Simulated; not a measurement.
# Si2Y, r2SCAN: a self-consistent calculation at fixed positions

Program: an electronic-structure code (development build), plane waves with its own PAW datasets. The cell is a known structure type with other elements put in, then strained and with its atoms displaced. It was generated, and needn't be a real material.

## Input

Lengths are in Å, energies in eV and positions fractional. Keys for the starting density, mixing and convergence are left out.

```yaml
crystal:
  lattice:
    - [3.939619, 0.134177, 0.121638]
    - [-1.853609, 2.967123, -0.127514]
    - [0.143502, -0.090855, 4.433844]
  atoms:
    - { symbol: Si, position: [0.34423, 0.666589, 0.504213] }
    - { symbol: Si, position: [0.670015, 0.344885, 0.520488] }
    - { symbol: "Y", position: [0.977421, 0.971356, 0.999952] }
kpoints:
  mp_grid: { grid: [5, 6, 4], shift: [0.0, 0.0, 0.5] }
magnetization:
  spin_polarized: false
scf:
  occupations: { method: fermi_dirac }
  lower_state_search: "off"
hamiltonian:
  pseudopotentials: { kind: paw }
  xc: r2scan
basis:
  ecutwfc: 500
```

## Result

- Free energy: -5138.3174 eV per cell, -1712.7725 eV per atom (its zero depends on the PAW datasets)
- Energy extrapolated to zero smearing: -5138.2939 eV per cell
- Valence electrons: 19
- k-points at the start of the run: 60
- Spin: not polarised

Electrons near each atom are the smooth valence density's integral over a sphere (radii in Å: Si 1.40, Y 1.40). The spheres may overlap, only waves up to 11 Å⁻¹ are summed, and the values aren't ionic charges.

| Atom | Electrons |
|---|---|
| Si 1 | 4.13 |
| Si 2 | 4.16 |
| Y 3 | 8.97 |

Long-wave Fourier components of the smooth valence density, as its integral over the cell times exp(-iG·r), in electrons:

| h k l | d, Å | Re | Im |
|---|---|---|---|
| 0 0 1 | 4.424 | 2.94 | 0.37 |
| 1 0 0 | 3.411 | 4.33 | 0.95 |
| 1 -1 0 | 3.187 | 4.39 | -0.20 |
| 0 1 0 | 3.026 | 3.92 | 1.00 |
| 1 0 1 | 2.743 | 5.51 | 0.57 |
| 1 -1 1 | 2.686 | 5.36 | -0.23 |
| 1 0 -1 | 2.661 | 5.36 | 0.66 |
| 0 1 -1 | 2.553 | 4.77 | 0.78 |
| 1 -1 -1 | 2.496 | 4.47 | -0.12 |
| 0 1 1 | 2.446 | 4.41 | 0.64 |
| 0 0 2 | 2.212 | 3.82 | -0.08 |
| 2 -1 0 | 1.963 | 2.74 | 0.28 |
| 1 -1 2 | 1.887 | 2.59 | -0.11 |
| 1 0 2 | 1.883 | 2.47 | 0.33 |

This state isn't known to be the ground state.
